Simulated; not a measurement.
# Na8, PBE: a self-consistent calculation at fixed positions

Program: an electronic-structure code (development build), plane waves with its own PAW datasets. The cell is strained, with displaced atoms. It was generated, and needn't be a real material.

## Input

Lengths are in Å, energies in eV and positions fractional. Keys for the starting density, mixing and convergence are left out.

```yaml
crystal:
  lattice:
    - [2.185813, 2.128851, 6.523984]
    - [6.393386, -2.061787, 2.206991]
    - [4.21288, 4.134188, -4.255236]
  atoms:
    - { symbol: Na, position: [0.999684, 0.027373, 0.996156] }
    - { symbol: Na, position: [0.013243, 0.996401, 0.49197] }
    - { symbol: Na, position: [0.015041, 0.462452, 0.25955] }
    - { symbol: Na, position: [0.034967, 0.446889, 0.759662] }
    - { symbol: Na, position: [0.520843, 0.510625, 0.009947] }
    - { symbol: Na, position: [0.516532, 0.50416, 0.488241] }
    - { symbol: Na, position: [0.50151, 0.0321, 0.28196] }
    - { symbol: Na, position: [0.497631, 0.992838, 0.750982] }
kpoints:
  mp_grid: { grid: [3, 3, 3], shift: [0.0, 0.5, 0.0] }
magnetization:
  spin_polarized: false
scf:
  occupations: { method: fermi_dirac }
  lower_state_search: "off"
hamiltonian:
  pseudopotentials: { kind: paw }
  xc: pbe
basis:
  ecutwfc: 420
```

## Result

- Free energy: -11891.1986 eV per cell, -1486.3998 eV per atom (its zero depends on the PAW datasets)
- Energy extrapolated to zero smearing: -11891.1303 eV per cell
- Valence electrons: 72
- k-points at the start of the run: 14
- Spin: not polarised

Electrons near each atom are the smooth valence density's integral over a sphere (radii in Å: Na 1.40). The spheres may overlap, only waves up to 11 Å⁻¹ are summed, and the values aren't ionic charges.

| Atom | Electrons |
|---|---|
| Na 1 | 8.21 |
| Na 2 | 8.22 |
| Na 3 | 8.22 |
| Na 4 | 8.22 |
| Na 5 | 8.22 |
| Na 6 | 8.21 |
| Na 7 | 8.22 |
| Na 8 | 8.22 |

Long-wave Fourier components of the smooth valence density, as its integral over the cell times exp(-iG·r), in electrons:

| h k l | d, Å | Re | Im |
|---|---|---|---|
| 0 0 1 | 6.812 | -1.59 | -1.19 |
| 1 1 0 | 6.119 | -0.03 | -5.39 |
| 1 0 0 | 6.042 | -0.15 | -1.34 |
| 0 1 0 | 5.944 | 0.40 | -6.25 |
| 1 0 -1 | 5.430 | 0.33 | 0.26 |
| 0 1 1 | 5.355 | -2.67 | 0.45 |
| 1 1 -1 | 4.554 | -0.39 | -0.09 |
| 1 1 1 | 4.550 | 2.92 | -3.20 |
| 1 0 1 | 3.954 | 2.62 | 1.26 |
| 0 1 -1 | 3.927 | -0.46 | -2.14 |
| 1 -1 -1 | 3.622 | 4.41 | 3.16 |
| 2 1 0 | 3.538 | 0.25 | 1.11 |
| 1 2 0 | 3.479 | -0.65 | 7.95 |
| 1 0 -2 | 3.460 | -0.40 | 3.53 |

This state isn't known to be the ground state.
